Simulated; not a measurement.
# SiH3, B3LYP: a self-consistent calculation at fixed positions

Program: an electronic-structure code (development build), plane waves with its own PAW datasets. The system is an isolated atom, molecule or cluster in a periodic box.

## Input

Lengths are in Å, energies in eV and positions fractional. Keys for the starting density, mixing and convergence are left out.

```yaml
crystal:
  lattice:
    - [10.055409, 0.0, 0.0]
    - [0.0, 10.061598, 0.0]
    - [0.0, 0.0, 9.384123]
  atoms:
    - { symbol: Si, position: [0.496726022, 0.479036624, 0.554122755], spin: 1.0 }
    - { symbol: H, position: [0.558062452, 0.616241271, 0.542136762], spin: 0.0 }
    - { symbol: H, position: [0.401694165, 0.459992467, 0.445877245], spin: 0.0 }
    - { symbol: H, position: [0.598305835, 0.383758729, 0.54400704], spin: 0.0 }
kpoints:
  mp_grid: { grid: [1, 1, 1], shift: [0, 0, 0] }
magnetization:
  spin_polarized: true
scf:
  occupations: { method: fermi_dirac }
hamiltonian:
  pseudopotentials: { kind: paw }
  xc: b3lyp
basis:
  ecutwfc: 420
```

## Result

- Free energy: -686.6079 eV per cell, -171.6520 eV per atom (its zero depends on the PAW datasets)
- Valence electrons: 7
- k-points at the start of the run: 1
- Spin: collinear
- Total spin moment of the cell: about 1.0 μB

Electrons near each atom are the smooth valence density's integral over a sphere (radii in Å: Si 1.40, H 0.66). The spheres may overlap, only waves up to 11 Å⁻¹ are summed, and the values aren't ionic charges. The spin moments are the program's own, from other spheres that don't overlap.

| Atom | Electrons | Spin moment, μB |
|---|---|---|
| Si 1 | 3.78 | 0.05 |
| H 2 | 0.71 | 0.01 |
| H 3 | 0.77 | 0.01 |
| H 4 | 0.77 | 0.01 |

Long-wave Fourier components of the smooth valence density, as its integral over the cell times exp(-iG·r), in electrons:

| h k l | d, Å | Re | Im |
|---|---|---|---|
| 0 1 0 | 10.062 | -5.89 | -0.69 |
| 1 0 0 | 10.055 | -6.02 | 0.28 |
| 0 0 1 | 9.384 | -6.04 | 1.34 |
| 1 1 0 | 7.112 | 5.06 | 0.46 |
| 1 -1 0 | 7.112 | 5.08 | -0.57 |
| 0 1 1 | 6.863 | 5.13 | -0.49 |
| 0 1 -1 | 6.863 | 5.01 | 1.67 |
| 1 0 1 | 6.861 | 4.80 | -1.50 |
| 1 0 -1 | 6.861 | 5.59 | 0.91 |
| 1 1 1 | 5.668 | -4.09 | 0.72 |
| 1 1 -1 | 5.668 | -4.64 | -1.40 |
| 1 -1 1 | 5.668 | -4.01 | 1.41 |
| 1 -1 -1 | 5.668 | -4.72 | -0.38 |
| 0 2 0 | 5.031 | 3.35 | 1.08 |

This state isn't known to be the ground state.
